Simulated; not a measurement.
# ScB12, PBE: a self-consistent calculation at fixed positions

Program: an electronic-structure code (development build), plane waves with its own PAW datasets. The cell is strained, with displaced atoms. It was generated, and needn't be a real material.

## Input

Lengths are in Å, energies in eV and positions fractional. Keys for the starting density, mixing and convergence are left out.

```yaml
crystal:
  lattice:
    - [-0.049307, 3.716694, 3.658203]
    - [3.524885, 0.074875, 3.534021]
    - [3.651769, 3.719396, -0.052009]
  atoms:
    - { symbol: Sc, position: [0.963191, 0.998791, 0.022911] }
    - { symbol: B, position: [0.866531, 0.486863, 0.521479] }
    - { symbol: B, position: [0.86841, 0.460664, 0.16657] }
    - { symbol: B, position: [0.524003, 0.802027, 0.172941] }
    - { symbol: B, position: [0.46903, 0.852759, 0.493991] }
    - { symbol: B, position: [0.146193, 0.520426, 0.488769] }
    - { symbol: B, position: [0.51166, 0.138624, 0.538628] }
    - { symbol: B, position: [0.515508, 0.152859, 0.815325] }
    - { symbol: B, position: [0.181396, 0.523064, 0.808163] }
    - { symbol: B, position: [0.151407, 0.848799, 0.492419] }
    - { symbol: B, position: [0.55463, 0.467837, 0.823855] }
    - { symbol: B, position: [0.491057, 0.492497, 0.138161] }
    - { symbol: B, position: [0.84419, 0.143046, 0.498477] }
kpoints:
  mp_grid: { grid: [4, 5, 4], shift: [0.0, 0.5, 0.5] }
magnetization:
  spin_polarized: false
scf:
  occupations: { method: fermi_dirac }
  lower_state_search: "off"
hamiltonian:
  pseudopotentials: { kind: paw }
  xc: pbe
basis:
  ecutwfc: 420
```

## Result

- Free energy: -4005.8270 eV per cell, -308.1405 eV per atom (its zero depends on the PAW datasets)
- Energy extrapolated to zero smearing: -4005.7990 eV per cell
- Valence electrons: 47
- k-points at the start of the run: 40
- Spin: not polarised

Electrons near each atom are the smooth valence density's integral over a sphere (radii in Å: Sc 1.40, B 1.15). The spheres may overlap, only waves up to 11 Å⁻¹ are summed, and the values aren't ionic charges.

| Atom | Electrons |
|---|---|
| Sc 1 | 9.75 |
| B 2 | 3.68 |
| B 3 | 3.38 |
| B 4 | 3.51 |
| B 5 | 3.50 |
| B 6 | 3.75 |
| B 7 | 3.71 |
| B 8 | 3.80 |
| B 9 | 3.46 |
| B 10 | 3.94 |
| B 11 | 3.79 |
| B 12 | 3.42 |
| B 13 | 3.91 |

Long-wave Fourier components of the smooth valence density, as its integral over the cell times exp(-iG·r), in electrons:

| h k l | d, Å | Re | Im |
|---|---|---|---|
| 0 0 1 | 4.271 | 1.46 | -0.22 |
| 1 0 0 | 4.266 | 2.90 | 2.32 |
| 1 1 1 | 4.187 | 2.53 | 0.35 |
| 0 1 0 | 4.075 | 2.75 | -0.19 |
| 1 0 1 | 3.679 | 5.45 | 0.50 |
| 1 1 0 | 3.618 | 7.27 | 1.93 |
| 0 1 1 | 3.609 | 6.50 | -1.26 |
| 1 0 -1 | 2.620 | 1.79 | 3.28 |
| 2 1 1 | 2.607 | 2.29 | 1.83 |
| 1 1 2 | 2.605 | 3.13 | 0.06 |
| 0 1 -1 | 2.554 | 1.35 | 0.52 |
| 1 -1 0 | 2.549 | 1.07 | 1.10 |
| 1 2 1 | 2.495 | 1.56 | 0.07 |
| 2 1 2 | 2.227 | 4.82 | 1.03 |

This state isn't known to be the ground state.
